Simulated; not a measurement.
# RuNb, PBE: a self-consistent calculation at fixed positions

Program: an electronic-structure code (development build), plane waves with its own PAW datasets. The cell is a known structure type with other elements put in, at an estimated volume. It was generated, and needn't be a real material.

## Input

Lengths are in Å, energies in eV and positions fractional. Keys for the starting density, mixing and convergence are left out.

```yaml
crystal:
  lattice:
    - [3.117572, 0.0, 0.0]
    - [0.0, 3.117572, 0.0]
    - [0.0, 0.0, 3.117572]
  atoms:
    - { symbol: Ru, position: [0.0, 0.0, 0.0] }
    - { symbol: Nb, position: [0.5, 0.5, 0.5] }
kpoints:
  mp_grid: { grid: [6, 6, 6], shift: [0.5, 0.5, 0.5] }
magnetization:
  spin_polarized: false
scf:
  occupations: { method: fermi_dirac }
  lower_state_search: "off"
hamiltonian:
  pseudopotentials: { kind: paw }
  xc: pbe
basis:
  ecutwfc: 420
```

## Result

- Free energy: -10431.2857 eV per cell, -5215.6428 eV per atom (its zero depends on the PAW datasets)
- Energy extrapolated to zero smearing: -10431.2412 eV per cell
- Valence electrons: 29
- k-points at the start of the run: 10
- Spin: not polarised

Electrons near each atom are the smooth valence density's integral over a sphere (radii in Å: Ru 1.40, Nb 1.40). The spheres may overlap, only waves up to 11 Å⁻¹ are summed, and the values aren't ionic charges.

| Atom | Electrons |
|---|---|
| Ru 1 | 15.45 |
| Nb 2 | 11.60 |

Long-wave Fourier components of the smooth valence density, as its integral over the cell times exp(-iG·r), in electrons:

| h k l | d, Å | Re | Im |
|---|---|---|---|
| 0 0 1 | 3.118 | 2.93 | 0.00 |
| 0 1 0 | 3.118 | 2.93 | 0.00 |
| 1 0 0 | 3.118 | 2.93 | 0.00 |
| 0 1 1 | 2.204 | 11.1 | 0.00 |
| 0 1 -1 | 2.204 | 11.1 | 0.00 |
| 1 0 1 | 2.204 | 11.1 | 0.00 |
| 1 0 -1 | 2.204 | 11.1 | 0.00 |
| 1 1 0 | 2.204 | 11.1 | 0.00 |
| 1 -1 0 | 2.204 | 11.1 | 0.00 |
| 1 1 1 | 1.800 | 1.74 | 0.00 |
| 1 1 -1 | 1.800 | 1.74 | 0.00 |
| 1 -1 1 | 1.800 | 1.74 | 0.00 |
| 1 -1 -1 | 1.800 | 1.74 | 0.00 |
| 0 0 2 | 1.559 | 5.44 | 0.00 |

This state isn't known to be the ground state.
